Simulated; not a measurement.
# SrV3Al2, PBE: a self-consistent calculation at fixed positions

Program: an electronic-structure code (development build), plane waves with its own PAW datasets. The cell is a known structure type with other elements put in, then strained and with its atoms displaced. It was generated, and needn't be a real material.

## Input

Lengths are in Å, energies in eV and positions fractional. Keys for the starting density, mixing and convergence are left out.

```yaml
crystal:
  lattice:
    - [5.560071, -0.001833, 0.000696]
    - [-2.781622, 4.839188, 0.004421]
    - [0.000479, 0.003786, 3.833445]
  atoms:
    - { symbol: Sr, position: [0.93389, 0.967272, 0.950739] }
    - { symbol: V, position: [0.552367, 0.053626, 0.553181] }
    - { symbol: V, position: [0.515703, 0.493661, 0.414252] }
    - { symbol: V, position: [0.010192, 0.465343, 0.525703] }
    - { symbol: Al, position: [0.602844, 0.292917, 0.997455] }
    - { symbol: Al, position: [0.396138, 0.730932, 0.923084] }
kpoints:
  mp_grid: { grid: [4, 4, 5], shift: [0.5, 0.5, 0.0] }
magnetization:
  spin_polarized: false
scf:
  occupations: { method: fermi_dirac }
  lower_state_search: "off"
hamiltonian:
  pseudopotentials: { kind: paw }
  xc: pbe
basis:
  ecutwfc: 420
```

## Result

- Free energy: -13349.7213 eV per cell, -2224.9536 eV per atom (its zero depends on the PAW datasets)
- Energy extrapolated to zero smearing: -13349.5871 eV per cell
- Valence electrons: 55
- k-points at the start of the run: 40
- Spin: not polarised

Electrons near each atom are the smooth valence density's integral over a sphere (radii in Å: Sr 1.40, V 1.40, Al 1.40). The spheres may overlap, only waves up to 11 Å⁻¹ are summed, and the values aren't ionic charges.

| Atom | Electrons |
|---|---|
| Sr 1 | 8.31 |
| V 2 | 12.83 |
| V 3 | 12.42 |
| V 4 | 12.18 |
| Al 5 | 3.06 |
| Al 6 | 2.80 |

Long-wave Fourier components of the smooth valence density, as its integral over the cell times exp(-iG·r), in electrons:

| h k l | d, Å | Re | Im |
|---|---|---|---|
| 0 1 0 | 4.838 | -4.72 | -4.91 |
| 1 -1 0 | 4.822 | -4.98 | 2.77 |
| 1 0 0 | 4.819 | -6.43 | 6.78 |
| 0 0 1 | 3.833 | -19.3 | 2.26 |
| 0 1 1 | 3.007 | 12.4 | 12.6 |
| 1 -1 -1 | 3.002 | 14.2 | 6.76 |
| 1 0 1 | 3.002 | 8.89 | 3.10 |
| 0 1 -1 | 3.002 | 11.4 | -1.41 |
| 1 -1 1 | 3.000 | 11.1 | -7.58 |
| 1 0 -1 | 2.998 | 10.5 | -4.96 |
| 1 -2 0 | 2.791 | -3.19 | -4.92 |
| 1 1 0 | 2.789 | -1.96 | 5.62 |
| 2 -1 0 | 2.780 | -3.33 | 4.41 |
| 0 2 0 | 2.419 | 21.5 | 0.52 |

This state isn't known to be the ground state.
